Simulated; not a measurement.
# Cl2Zn4Mg2Br, r2SCAN: a self-consistent calculation at fixed positions

Program: an electronic-structure code (development build), plane waves with its own PAW datasets. The cell is a crystal's, with a point defect. It was generated, and needn't be a real material.

## Input

Lengths are in Å, energies in eV and positions fractional. Keys for the starting density, mixing and convergence are left out.

```yaml
crystal:
  lattice:
    - [-3.585429, 0.014805, 3.591491]
    - [3.667244, -0.014551, 3.673307]
    - [-0.029356, 7.350875, 0.000253]
  atoms:
    - { symbol: Cl, position: [0.002497, 0.988412, 2.1e-05] }
    - { symbol: Cl, position: [0.503909, 0.508472, 0.494369] }
    - { symbol: Zn, position: [0.989809, 0.524781, 0.246405] }
    - { symbol: Zn, position: [0.498796, 0.026503, 0.755825] }
    - { symbol: Zn, position: [0.989198, 0.498019, 0.757692] }
    - { symbol: Zn, position: [0.503803, 0.994493, 0.254329] }
    - { symbol: Mg, position: [0.980112, 0.990204, 0.50658] }
    - { symbol: Mg, position: [0.49602, 0.49027, 0.001214] }
    - { symbol: Br, position: [0.868978, 0.132144, 0.786178] }
kpoints:
  mp_grid: { grid: [4, 4, 3], shift: [0.0, 0.5, 0.0] }
magnetization:
  spin_polarized: false
scf:
  occupations: { method: fermi_dirac }
  lower_state_search: "off"
hamiltonian:
  pseudopotentials: { kind: paw }
  xc: r2scan
basis:
  ecutwfc: 500
```

## Result

- Free energy: -22104.8812 eV per cell, -2456.0979 eV per atom (its zero depends on the PAW datasets)
- Energy extrapolated to zero smearing: -22104.8089 eV per cell
- Valence electrons: 89
- k-points at the start of the run: 24
- Spin: not polarised

Electrons near each atom are the smooth valence density's integral over a sphere (radii in Å: Cl 1.28, Zn 1.40, Mg 1.40, Br 1.40). The spheres may overlap, only waves up to 11 Å⁻¹ are summed, and the values aren't ionic charges.

| Atom | Electrons |
|---|---|
| Cl 1 | 6.65 |
| Cl 2 | 6.16 |
| Zn 3 | 10.89 |
| Zn 4 | 11.63 |
| Zn 5 | 11.56 |
| Zn 6 | 10.90 |
| Mg 7 | 8.99 |
| Mg 8 | 8.75 |
| Br 9 | 7.62 |

Long-wave Fourier components of the smooth valence density, as its integral over the cell times exp(-iG·r), in electrons:

| h k l | d, Å | Re | Im |
|---|---|---|---|
| 0 0 1 | 7.351 | 2.14 | 5.83 |
| 0 1 0 | 5.191 | 3.22 | -2.82 |
| 1 0 0 | 5.075 | 3.12 | 5.99 |
| 0 1 -1 | 4.251 | -12.7 | -4.82 |
| 0 1 1 | 4.229 | 0.53 | 1.50 |
| 1 0 1 | 4.188 | -7.51 | 2.73 |
| 1 0 -1 | 4.165 | -2.10 | -4.06 |
| 0 0 2 | 3.675 | -16.5 | 2.79 |
| 1 1 0 | 3.632 | -9.36 | 3.46 |
| 1 -1 0 | 3.626 | -13.0 | -0.08 |
| 1 -1 1 | 3.262 | -3.26 | -0.77 |
| 1 1 1 | 3.256 | -0.13 | 3.17 |
| 1 1 -1 | 3.256 | -0.12 | -3.54 |
| 1 -1 -1 | 3.241 | 1.54 | -0.41 |

This state isn't known to be the ground state.
